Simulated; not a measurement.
# Ta2O6Ag2, PBE0: a self-consistent calculation at fixed positions

Program: an electronic-structure code (development build), plane waves with its own PAW datasets. The cell is strained, with displaced atoms. It was generated, and needn't be a real material.

## Input

Lengths are in Å, energies in eV and positions fractional. Keys for the starting density, mixing and convergence are left out.

```yaml
crystal:
  lattice:
    - [5.521719, 0.16109, -0.058971]
    - [-2.621352, 4.47942, -0.032626]
    - [-0.141777, -3.099289, 4.638855]
  atoms:
    - { symbol: Ta, position: [0.000133, 0.009558, 0.988211] }
    - { symbol: Ta, position: [0.487338, 0.985816, 0.49434] }
    - { symbol: O, position: [0.790788, 0.495074, 0.734158] }
    - { symbol: O, position: [0.223158, 0.025321, 0.746922] }
    - { symbol: O, position: [0.696014, 0.933129, 0.745897] }
    - { symbol: O, position: [0.724673, 0.927764, 0.259717] }
    - { symbol: O, position: [0.198961, 0.510256, 0.258253] }
    - { symbol: O, position: [0.297721, 0.032562, 0.253856] }
    - { symbol: Ag, position: [0.247087, 0.492347, 0.755339] }
    - { symbol: Ag, position: [0.748513, 0.503904, 0.252388] }
kpoints:
  mp_grid: { grid: [2, 3, 2], shift: [0, 0, 0] }
magnetization:
  spin_polarized: false
scf:
  occupations: { method: fermi_dirac }
hamiltonian:
  pseudopotentials: { kind: paw }
  xc: pbe0
basis:
  ecutwfc: 420
```

## Result

The hybrid ran on the mesh above. Its free energy and density were then corrected to a 4×5×4 mesh, by adding the change that a PBE run showed between the two meshes.

- Free energy: -38455.2398 eV per cell, -3845.5240 eV per atom (its zero depends on the PAW datasets)
- Valence electrons: 100
- k-points at the start of the run: 8
- Spin: not polarised

Electrons near each atom are the smooth valence density's integral over a sphere (radii in Å: Ta 1.40, O 0.95, Ag 1.40). The spheres may overlap, only waves up to 11 Å⁻¹ are summed, and the values aren't ionic charges.

| Atom | Electrons |
|---|---|
| Ta 1 | 12.11 |
| Ta 2 | 12.45 |
| O 3 | 5.87 |
| O 4 | 5.84 |
| O 5 | 5.91 |
| O 6 | 5.79 |
| O 7 | 5.97 |
| O 8 | 5.88 |
| Ag 9 | 17.91 |
| Ag 10 | 17.94 |

Long-wave Fourier components of the smooth valence density, as its integral over the cell times exp(-iG·r), in electrons:

| h k l | d, Å | Re | Im |
|---|---|---|---|
| 0 0 1 | 4.596 | -1.27 | 0.31 |
| 1 0 0 | 4.527 | -0.13 | -0.61 |
| 1 -1 0 | 4.366 | 0.63 | 0.47 |
| 0 1 -1 | 4.356 | -1.78 | -1.91 |
| 1 0 -1 | 4.024 | -3.82 | -3.11 |
| 1 -1 1 | 3.818 | -4.04 | 3.50 |
| 0 1 0 | 3.755 | -4.25 | 2.52 |
| 0 1 -2 | 2.783 | 27.9 | -2.69 |
| 1 0 1 | 2.768 | 27.4 | 1.48 |
| 1 -1 -1 | 2.763 | 27.8 | -1.05 |
| 2 -1 0 | 2.757 | 26.2 | 0.75 |
| 1 1 -1 | 2.728 | 26.2 | -0.54 |
| 1 -2 1 | 2.595 | 24.1 | -0.20 |
| 1 0 -2 | 2.429 | -1.25 | -0.58 |

This state isn't known to be the ground state.
